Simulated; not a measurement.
# HoCu2Si2, r2SCAN: a self-consistent calculation at fixed positions

Program: an electronic-structure code (development build), plane waves with its own PAW datasets. The cell is a known structure type with other elements put in, at an estimated volume. It was generated, and needn't be a real material.

## Input

Lengths are in Å, energies in eV and positions fractional. Keys for the starting density, mixing and convergence are left out.

```yaml
crystal:
  lattice:
    - [0.0, 3.99723814, 0.0]
    - [3.99723814, 0.0, 0.0]
    - [1.99861907, 1.99861907, -4.92312378]
  atoms:
    - { symbol: Ho, position: [0.0, 0.0, 0.0] }
    - { symbol: Cu, position: [0.75, 0.25, 0.5] }
    - { symbol: Cu, position: [0.25, 0.75, 0.5] }
    - { symbol: Si, position: [0.377, 0.377, 0.246] }
    - { symbol: Si, position: [0.623, 0.623, 0.754] }
kpoints:
  mp_grid: { grid: [5, 5, 4], shift: [0.0, 0.0, 0.0] }
magnetization:
  spin_polarized: false
scf:
  occupations: { method: cold, width: 0.0553 }
hamiltonian:
  pseudopotentials: { kind: paw }
  xc: r2scan
basis:
  ecutwfc: 500
```

## Result

- Free energy: -25871.1861 eV per cell, -5174.2372 eV per atom (its zero depends on the PAW datasets)
- Energy extrapolated to zero smearing: -25871.1781 eV per cell
- Valence electrons: 67
- k-points at the start of the run: 51 (the crystal's symmetry wasn't imposed)
- Spin: not polarised

Electrons near each atom are the smooth valence density's integral over a sphere (radii in Å: Ho 1.40, Cu 1.40, Si 1.40). The spheres may overlap, only waves up to 11 Å⁻¹ are summed, and the values aren't ionic charges.

| Atom | Electrons |
|---|---|
| Ho 1 | 18.90 |
| Cu 2 | 18.87 |
| Cu 3 | 18.87 |
| Si 4 | 3.62 |
| Si 5 | 3.62 |

Long-wave Fourier components of the smooth valence density, as its integral over the cell times exp(-iG·r), in electrons:

| h k l | d, Å | Re | Im |
|---|---|---|---|
| 0 0 1 | 4.923 | -16.6 | 0.00 |
| 0 1 0 | 3.704 | 12.8 | 0.00 |
| 0 1 1 | 3.704 | 12.8 | 0.00 |
| 1 0 0 | 3.704 | 12.8 | 0.00 |
| 1 0 1 | 3.704 | 12.8 | 0.00 |
| 1 1 1 | 2.826 | -13.7 | 0.00 |
| 1 -1 0 | 2.826 | -13.7 | 0.00 |
| 0 1 2 | 2.537 | 12.7 | 0.00 |
| 0 1 -1 | 2.537 | 12.7 | 0.00 |
| 1 0 2 | 2.537 | 12.7 | 0.00 |
| 1 0 -1 | 2.537 | 12.7 | 0.00 |
| 0 0 2 | 2.462 | 36.8 | 0.00 |
| 1 1 0 | 2.451 | 37.8 | 0.00 |
| 1 1 2 | 2.451 | 37.7 | 0.00 |

This state isn't known to be the ground state.
